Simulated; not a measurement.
# Rb2CrCl4, PBE: a self-consistent calculation at fixed positions

Program: an electronic-structure code (development build), plane waves with its own PAW datasets. The cell is disordered. It was generated, and needn't be a real material.

## Input

Lengths are in Å, energies in eV and positions fractional. Keys for the starting density, mixing and convergence are left out.

```yaml
crystal:
  lattice:
    - [6.233384, 0.249495, -1.001432]
    - [-0.079427, 5.750228, 1.750139]
    - [0.741325, -4.52252, 4.905992]
  atoms:
    - { symbol: Rb, position: [0.935306, 0.63057, 0.242294] }
    - { symbol: Rb, position: [0.198056, 0.321634, 0.629044] }
    - { symbol: Cr, position: [0.601406, 0.138694, 0.22946] }
    - { symbol: Cl, position: [0.650164, 0.694731, 0.761083] }
    - { symbol: Cl, position: [0.650294, 0.147726, 0.815625] }
    - { symbol: Cl, position: [0.216336, 0.96306, 0.917057] }
    - { symbol: Cl, position: [0.43219, 0.666078, 0.120893] }
kpoints:
  mp_grid: { grid: [3, 4, 3], shift: [0.0, 0.5, 0.5] }
magnetization:
  spin_polarized: false
scf:
  occupations: { method: fermi_dirac }
  lower_state_search: "off"
hamiltonian:
  pseudopotentials: { kind: paw }
  xc: pbe
basis:
  ecutwfc: 420
```

## Result

- Free energy: -14231.2990 eV per cell, -2033.0427 eV per atom (its zero depends on the PAW datasets)
- Energy extrapolated to zero smearing: -14231.0106 eV per cell
- Valence electrons: 60
- k-points at the start of the run: 18
- Spin: not polarised

Electrons near each atom are the smooth valence density's integral over a sphere (radii in Å: Rb 1.40, Cr 1.40, Cl 1.28). The spheres may overlap, only waves up to 11 Å⁻¹ are summed, and the values aren't ionic charges.

| Atom | Electrons |
|---|---|
| Rb 1 | 7.44 |
| Rb 2 | 7.44 |
| Cr 3 | 12.54 |
| Cl 4 | 6.10 |
| Cl 5 | 6.10 |
| Cl 6 | 6.14 |
| Cl 7 | 6.15 |

Long-wave Fourier components of the smooth valence density, as its integral over the cell times exp(-iG·r), in electrons:

| h k l | d, Å | Re | Im |
|---|---|---|---|
| 1 0 0 | 6.310 | -12.5 | 4.72 |
| 0 0 1 | 6.044 | 9.64 | -3.62 |
| 0 1 0 | 5.414 | 4.42 | -3.04 |
| 0 1 -1 | 5.349 | 5.00 | 5.59 |
| 1 0 -1 | 4.472 | -12.1 | -2.08 |
| 1 0 1 | 4.265 | 0.13 | 3.80 |
| 1 -1 0 | 4.192 | -8.18 | -2.61 |
| 1 1 -1 | 4.085 | -3.80 | -1.99 |
| 1 -1 1 | 4.075 | -11.7 | 11.2 |
| 1 1 0 | 4.030 | -6.48 | 6.98 |
| 0 1 1 | 3.370 | 5.29 | 3.89 |
| 0 1 -2 | 3.324 | 0.10 | -4.54 |
| 2 0 0 | 3.155 | -1.05 | -14.4 |
| 1 -1 -1 | 3.038 | 0.67 | -15.6 |

This state isn't known to be the ground state.
